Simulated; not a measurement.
# Cd2Ni3S2, a composed functional +U: a self-consistent calculation at fixed positions

Program: an electronic-structure code (development build), plane waves with its own PAW datasets. The cell is a known structure type with other elements put in, at an estimated volume. It was generated, and needn't be a real material.

## Input

Lengths are in Å, energies in eV and positions fractional. Keys for the starting density, mixing and convergence are left out.

```yaml
crystal:
  lattice:
    - [2.705038, -1.561752, -4.417303]
    - [0.0, 3.123513, -4.417303]
    - [2.705038, 1.561752, 4.417303]
  atoms:
    - { symbol: Cd, position: [0.0, 0.0, 0.0] }
    - { symbol: Cd, position: [0.5, 0.5, 0.5] }
    - { symbol: Ni, position: [0.5, 0.0, 0.5] }
    - { symbol: Ni, position: [0.0, 0.5, 0.5] }
    - { symbol: Ni, position: [0.0, 0.0, 0.5] }
    - { symbol: S, position: [0.285, 0.285, 0.855] }
    - { symbol: S, position: [0.715, 0.715, 0.145] }
kpoints:
  mp_grid: { grid: [4, 4, 4], shift: [0.0, 0.0, 0.0] }
magnetization:
  spin_polarized: false
scf:
  occupations: { method: cold, width: 0.0126 }
  lower_state_search: "off"
hamiltonian:
  pseudopotentials: { kind: paw }
  xc: { exchange: { rpw86: 0.34, rpbe: 0.66 }, correlation: lda }
  hubbard:
    projectors: all-electron-ortho-atomic
    sites: [{ species: Ni, l: d, u_eff: 1.02 }]
basis:
  ecutwfc: 420
```

## Result

- Free energy: -36161.3998 eV per cell, -5165.9143 eV per atom (its zero depends on the PAW datasets)
- Energy extrapolated to zero smearing: -36161.3997 eV per cell
- Valence electrons: 106
- k-points at the start of the run: 13
- Spin: not polarised

Electrons near each atom are the smooth valence density's integral over a sphere (radii in Å: Cd 1.40, Ni 1.38, S 1.32). The spheres may overlap, only waves up to 11 Å⁻¹ are summed, and the values aren't ionic charges.

| Atom | Electrons |
|---|---|
| Cd 1 | 18.82 |
| Cd 2 | 18.84 |
| Ni 3 | 17.98 |
| Ni 4 | 17.98 |
| Ni 5 | 17.98 |
| S 6 | 5.53 |
| S 7 | 5.53 |

Eigenvalues of the Hubbard occupation matrices (for one spin):

- Ni 3 3d: 0.74 0.91 0.93 0.95 0.98
- Ni 4 3d: 0.74 0.91 0.93 0.95 0.98
- Ni 5 3d: 0.74 0.91 0.93 0.95 0.98

Long-wave Fourier components of the smooth valence density, as its integral over the cell times exp(-iG·r), in electrons:

| h k l | d, Å | Re | Im |
|---|---|---|---|
| 0 0 1 | 4.417 | -42.0 | 0.00 |
| 0 1 0 | 4.417 | 13.9 | 0.00 |
| 1 1 -1 | 4.417 | 13.9 | 0.00 |
| 1 0 0 | 4.417 | 13.9 | 0.00 |
| 0 1 -1 | 3.825 | 9.19 | 0.00 |
| 1 0 -1 | 3.825 | 9.19 | 0.00 |
| 1 1 0 | 3.825 | 9.19 | 0.00 |
| 0 1 1 | 2.705 | 14.8 | 0.00 |
| 1 1 -2 | 2.705 | 14.8 | 0.00 |
| 1 0 1 | 2.705 | 14.8 | 0.00 |
| 1 2 -1 | 2.705 | 16.4 | 0.00 |
| 1 -1 0 | 2.705 | 16.4 | 0.00 |
| 2 1 -1 | 2.705 | 16.4 | 0.00 |
| 1 0 -2 | 2.307 | 9.07 | 0.00 |

This state isn't known to be the ground state.
